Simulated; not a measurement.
# FeS4B2, r2SCAN: a self-consistent calculation at fixed positions

Program: an electronic-structure code (development build), plane waves with its own PAW datasets. The cell is a crystal's, with a point defect. It was generated, and needn't be a real material.

## Input

Lengths are in Å, energies in eV and positions fractional. Keys for the starting density, mixing and convergence are left out.

```yaml
crystal:
  lattice:
    - [3.433673, 6.2e-05, 4.3e-05]
    - [-1.716783, 2.973456, -3.9e-05]
    - [0.000143, -6.5e-05, 11.329409]
  atoms:
    - { symbol: Fe, position: [0.011538, 0.009232, 0.508812] }
    - { symbol: S, position: [0.321865, 0.633267, 0.205052] }
    - { symbol: B, position: [0.680877, 0.341888, 0.781043] }
    - { symbol: S, position: [0.34561, 0.655758, 0.875404] }
    - { symbol: B, position: [0.65589, 0.341282, 0.134216] }
    - { symbol: S, position: [0.303134, 0.669156, 0.391232] }
    - { symbol: S, position: [0.6561, 0.323045, 0.614647] }
kpoints:
  mp_grid: { grid: [6, 6, 2], shift: [0.0, 0.0, 0.5] }
magnetization:
  spin_polarized: false
scf:
  occupations: { method: fermi_dirac }
  lower_state_search: "off"
hamiltonian:
  pseudopotentials: { kind: paw }
  xc: r2scan
basis:
  ecutwfc: 500
```

## Result

- Free energy: -8419.7474 eV per cell, -1202.8211 eV per atom (its zero depends on the PAW datasets)
- Energy extrapolated to zero smearing: -8419.7173 eV per cell
- Valence electrons: 46
- k-points at the start of the run: 36
- Spin: not polarised

Electrons near each atom are the smooth valence density's integral over a sphere (radii in Å: Fe 1.40, S 1.32, B 1.15). The spheres may overlap, only waves up to 11 Å⁻¹ are summed, and the values aren't ionic charges.

| Atom | Electrons |
|---|---|
| Fe 1 | 15.96 |
| S 2 | 5.49 |
| B 3 | 2.53 |
| S 4 | 5.15 |
| B 5 | 2.43 |
| S 6 | 5.55 |
| S 7 | 5.64 |

Long-wave Fourier components of the smooth valence density, as its integral over the cell times exp(-iG·r), in electrons:

| h k l | d, Å | Re | Im |
|---|---|---|---|
| 0 0 1 | 11.329 | -16.2 | 0.28 |
| 0 0 2 | 5.665 | 9.76 | -0.87 |
| 0 0 3 | 3.776 | -16.1 | 4.13 |
| 1 0 0 | 2.974 | 5.37 | -3.28 |
| 1 -1 0 | 2.974 | 5.44 | 1.99 |
| 0 1 0 | 2.974 | 4.59 | 1.10 |
| 1 0 1 | 2.876 | -14.9 | 0.25 |
| 1 0 -1 | 2.876 | -7.75 | -0.29 |
| 1 -1 1 | 2.876 | -7.19 | 2.36 |
| 1 -1 -1 | 2.876 | -13.5 | 0.79 |
| 0 1 -1 | 2.876 | -14.6 | 0.56 |
| 0 1 1 | 2.876 | -8.19 | 2.71 |
| 0 0 4 | 2.832 | 4.75 | -0.73 |
| 1 0 2 | 2.633 | 15.9 | -1.27 |

This state isn't known to be the ground state.
